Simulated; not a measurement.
# O8Ag6Bi2, r2SCAN: a self-consistent calculation at fixed positions

Program: an electronic-structure code (development build), plane waves with its own PAW datasets. The cell is disordered. It was generated, and needn't be a real material.

## Input

Lengths are in Å, energies in eV and positions fractional. Keys for the starting density, mixing and convergence are left out.

```yaml
crystal:
  lattice:
    - [6.448851, 2.085251, -0.343983]
    - [0.607111, 6.162015, 1.040735]
    - [-1.131112, 0.591512, 6.981248]
  atoms:
    - { symbol: O, position: [0.294789, 0.588051, 0.599589] }
    - { symbol: O, position: [0.850772, 0.11293, 0.240834] }
    - { symbol: O, position: [0.881984, 0.792987, 0.363497] }
    - { symbol: O, position: [0.949507, 0.272933, 0.041142] }
    - { symbol: O, position: [0.587438, 0.334724, 0.282092] }
    - { symbol: O, position: [0.736084, 0.445511, 0.555178] }
    - { symbol: O, position: [0.378582, 0.648948, 0.943048] }
    - { symbol: O, position: [0.596555, 0.644332, 0.248285] }
    - { symbol: Ag, position: [0.118924, 0.363404, 0.775606] }
    - { symbol: Ag, position: [0.42018, 0.988007, 0.630717] }
    - { symbol: Ag, position: [0.996445, 0.378814, 0.351271] }
    - { symbol: Ag, position: [0.842148, 0.719235, 0.947045] }
    - { symbol: Ag, position: [0.210501, 0.730255, 0.232021] }
    - { symbol: Ag, position: [0.405884, 0.084059, 0.198955] }
    - { symbol: Bi, position: [0.996237, 0.947789, 0.630439] }
    - { symbol: Bi, position: [0.604299, 0.255345, 0.885112] }
kpoints:
  mp_grid: { grid: [3, 4, 3], shift: [0.0, 0.5, 0.0] }
magnetization:
  spin_polarized: false
scf:
  occupations: { method: fermi_dirac, width: 0.0114 }
  lower_state_search: "off"
hamiltonian:
  pseudopotentials: { kind: paw }
  xc: r2scan
basis:
  ecutwfc: 500
```

## Result

- Free energy: -74965.6740 eV per cell, -4685.3546 eV per atom (its zero depends on the PAW datasets)
- Energy extrapolated to zero smearing: -74965.6731 eV per cell
- Valence electrons: 192
- k-points at the start of the run: 18
- Spin: not polarised

Electrons near each atom are the smooth valence density's integral over a sphere (radii in Å: O 0.95, Ag 1.40, Bi 1.40). The spheres may overlap, only waves up to 11 Å⁻¹ are summed, and the values aren't ionic charges.

| Atom | Electrons |
|---|---|
| O 1 | 5.46 |
| O 2 | 5.35 |
| O 3 | 5.38 |
| O 4 | 5.43 |
| O 5 | 5.29 |
| O 6 | 5.33 |
| O 7 | 5.36 |
| O 8 | 5.27 |
| Ag 9 | 17.91 |
| Ag 10 | 17.89 |
| Ag 11 | 17.94 |
| Ag 12 | 17.93 |
| Ag 13 | 17.80 |
| Ag 14 | 17.85 |
| Bi 15 | 12.55 |
| Bi 16 | 12.52 |

Long-wave Fourier components of the smooth valence density, as its integral over the cell times exp(-iG·r), in electrons:

| h k l | d, Å | Re | Im |
|---|---|---|---|
| 0 0 1 | 6.603 | 1.64 | -9.63 |
| 1 0 0 | 5.986 | 13.6 | -10.9 |
| 0 1 0 | 5.476 | -1.09 | -4.91 |
| 1 1 0 | 5.410 | -19.0 | -2.58 |
| 1 0 -1 | 5.273 | -6.07 | 9.89 |
| 0 1 1 | 5.117 | -1.23 | 4.34 |
| 1 1 1 | 4.308 | -9.79 | 1.82 |
| 1 1 -1 | 4.072 | 1.42 | 24.8 |
| 1 0 1 | 3.901 | -5.44 | 10.8 |
| 0 1 -1 | 3.667 | -11.1 | 2.21 |
| 1 -1 -1 | 3.573 | 15.7 | -21.5 |
| 1 -1 0 | 3.365 | -25.4 | -8.13 |
| 0 1 2 | 3.353 | 2.44 | -22.6 |
| 1 0 -2 | 3.335 | 27.7 | 7.72 |

This state isn't known to be the ground state.
